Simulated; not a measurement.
# Ce2Cu6P5, PBE: a self-consistent calculation at fixed positions

Program: an electronic-structure code (development build), plane waves with its own PAW datasets. The cell is a known structure type with other elements put in, then strained and with its atoms displaced. It was generated, and needn't be a real material.

## Input

Lengths are in Å, energies in eV and positions fractional. Keys for the starting density, mixing and convergence are left out.

```yaml
crystal:
  lattice:
    - [0.09314, 4.069991, -0.108359]
    - [4.150076, 0.09314, 0.044112]
    - [1.988373, 2.408853, -11.928447]
  atoms:
    - { symbol: Ce, position: [0.349196, 0.357268, 0.290667] }
    - { symbol: Ce, position: [0.693118, 0.645567, 0.699033] }
    - { symbol: Cu, position: [0.996494, 0.585167, 0.880204] }
    - { symbol: Cu, position: [0.528661, 0.988554, 0.903469] }
    - { symbol: Cu, position: [0.959028, 0.433649, 0.102567] }
    - { symbol: Cu, position: [0.467577, 0.006508, 0.075385] }
    - { symbol: Cu, position: [0.751733, 0.240228, 0.497897] }
    - { symbol: Cu, position: [0.318232, 0.715488, 0.498156] }
    - { symbol: P, position: [0.500718, 0.47049, 0.989162] }
    - { symbol: P, position: [0.104779, 0.120047, 0.783084] }
    - { symbol: P, position: [0.911757, 0.872853, 0.216414] }
    - { symbol: P, position: [0.248413, 0.190742, 0.61184] }
    - { symbol: P, position: [0.74356, 0.751528, 0.396261] }
kpoints:
  mp_grid: { grid: [5, 5, 2], shift: [0.5, 0.5, 0.5] }
magnetization:
  spin_polarized: false
scf:
  occupations: { method: fermi_dirac }
  lower_state_search: "off"
hamiltonian:
  pseudopotentials: { kind: paw }
  xc: pbe
basis:
  ecutwfc: 420
```

## Result

- Free energy: -56684.4570 eV per cell, -4360.3428 eV per atom (its zero depends on the PAW datasets)
- Energy extrapolated to zero smearing: -56684.2272 eV per cell
- Valence electrons: 163
- k-points at the start of the run: 25
- Spin: not polarised

Electrons near each atom are the smooth valence density's integral over a sphere (radii in Å: Ce 1.40, Cu 1.40, P 1.39). The spheres may overlap, only waves up to 11 Å⁻¹ are summed, and the values aren't ionic charges.

| Atom | Electrons |
|---|---|
| Ce 1 | 9.40 |
| Ce 2 | 9.47 |
| Cu 3 | 18.97 |
| Cu 4 | 19.16 |
| Cu 5 | 18.73 |
| Cu 6 | 19.10 |
| Cu 7 | 18.89 |
| Cu 8 | 19.16 |
| P 9 | 5.27 |
| P 10 | 5.03 |
| P 11 | 4.84 |
| P 12 | 5.11 |
| P 13 | 5.48 |

Long-wave Fourier components of the smooth valence density, as its integral over the cell times exp(-iG·r), in electrons:

| h k l | d, Å | Re | Im |
|---|---|---|---|
| 0 0 1 | 11.881 | 16.1 | 3.50 |
| 0 0 2 | 5.941 | 40.7 | 3.15 |
| 0 1 0 | 4.101 | -5.13 | 1.70 |
| 0 1 1 | 4.068 | -5.72 | 2.35 |
| 1 0 1 | 4.041 | -1.93 | 2.03 |
| 1 0 0 | 3.968 | -11.1 | 6.22 |
| 0 0 3 | 3.960 | -37.6 | -2.80 |
| 0 1 -1 | 3.709 | 20.7 | -1.44 |
| 1 0 2 | 3.698 | -16.9 | -0.21 |
| 0 1 2 | 3.638 | -5.62 | -0.20 |
| 1 0 -1 | 3.537 | 8.51 | -0.19 |
| 1 0 3 | 3.175 | -9.30 | -6.10 |
| 0 1 -2 | 3.162 | 21.0 | -2.90 |
| 0 1 3 | 3.088 | -0.80 | -0.49 |

This state isn't known to be the ground state.
